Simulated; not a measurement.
# BaP2F8Zr, PBE: a self-consistent calculation at fixed positions

Program: an electronic-structure code (development build), plane waves with its own PAW datasets. The cell is a known structure type with other elements put in, then strained and with its atoms displaced. It was generated, and needn't be a real material.

## Input

Lengths are in Å, energies in eV and positions fractional. Keys for the starting density, mixing and convergence are left out.

```yaml
crystal:
  lattice:
    - [5.340933, -0.017284, 0.018116]
    - [-2.685435, 4.657038, -0.016592]
    - [0.027155, -0.01304, 7.955923]
  atoms:
    - { symbol: Ba, position: [0.997521, 0.997406, 0.014326] }
    - { symbol: P, position: [0.332685, 0.651262, 0.73852] }
    - { symbol: P, position: [0.631842, 0.331852, 0.258303] }
    - { symbol: F, position: [0.30333, 0.657653, 0.921137] }
    - { symbol: F, position: [0.677129, 0.346036, 0.065459] }
    - { symbol: Zr, position: [0.995741, 0.986916, 0.521436] }
    - { symbol: F, position: [0.190181, 0.35166, 0.667481] }
    - { symbol: F, position: [0.646157, 0.792293, 0.664331] }
    - { symbol: F, position: [0.175348, 0.824051, 0.665313] }
    - { symbol: F, position: [0.359711, 0.185171, 0.344172] }
    - { symbol: F, position: [0.813238, 0.641769, 0.350306] }
    - { symbol: F, position: [0.834781, 0.163112, 0.327433] }
kpoints:
  mp_grid: { grid: [4, 4, 3], shift: [0.5, 0.5, 0.0] }
magnetization:
  spin_polarized: false
scf:
  occupations: { method: fermi_dirac, width: 0.049 }
  lower_state_search: "off"
hamiltonian:
  pseudopotentials: { kind: paw }
  xc: pbe
basis:
  ecutwfc: 420
```

## Result

- Free energy: -18097.3316 eV per cell, -1508.1110 eV per atom (its zero depends on the PAW datasets)
- Energy extrapolated to zero smearing: -18097.2912 eV per cell
- Valence electrons: 88
- k-points at the start of the run: 24
- Spin: not polarised

Electrons near each atom are the smooth valence density's integral over a sphere (radii in Å: Ba 1.40, P 1.39, F 0.96, Zr 1.40). The spheres may overlap, only waves up to 11 Å⁻¹ are summed, and the values aren't ionic charges.

| Atom | Electrons |
|---|---|
| Ba 1 | 7.40 |
| P 2 | 10.52 |
| P 3 | 9.57 |
| F 4 | 6.92 |
| F 5 | 6.86 |
| Zr 6 | 10.80 |
| F 7 | 6.96 |
| F 8 | 6.94 |
| F 9 | 6.90 |
| F 10 | 6.99 |
| F 11 | 6.87 |
| F 12 | 6.77 |

Long-wave Fourier components of the smooth valence density, as its integral over the cell times exp(-iG·r), in electrons:

| h k l | d, Å | Re | Im |
|---|---|---|---|
| 0 0 1 | 7.956 | -11.7 | 1.53 |
| 0 1 0 | 4.648 | 6.90 | 1.02 |
| 1 -1 0 | 4.644 | 11.7 | -1.40 |
| 1 0 0 | 4.618 | 9.04 | -0.27 |
| 1 -1 1 | 4.024 | -29.1 | 1.26 |
| 0 1 -1 | 4.019 | 9.98 | -0.47 |
| 0 1 1 | 4.008 | -29.0 | -2.22 |
| 1 0 1 | 4.001 | 11.4 | 0.76 |
| 1 -1 -1 | 3.998 | 5.40 | 0.36 |
| 1 0 -1 | 3.987 | -27.5 | -1.10 |
| 0 0 2 | 3.978 | -1.67 | -1.96 |
| 1 -1 2 | 3.032 | 7.38 | -5.85 |
| 0 1 -2 | 3.027 | 2.79 | 2.61 |
| 1 0 2 | 3.020 | 5.11 | -0.59 |

This state isn't known to be the ground state.
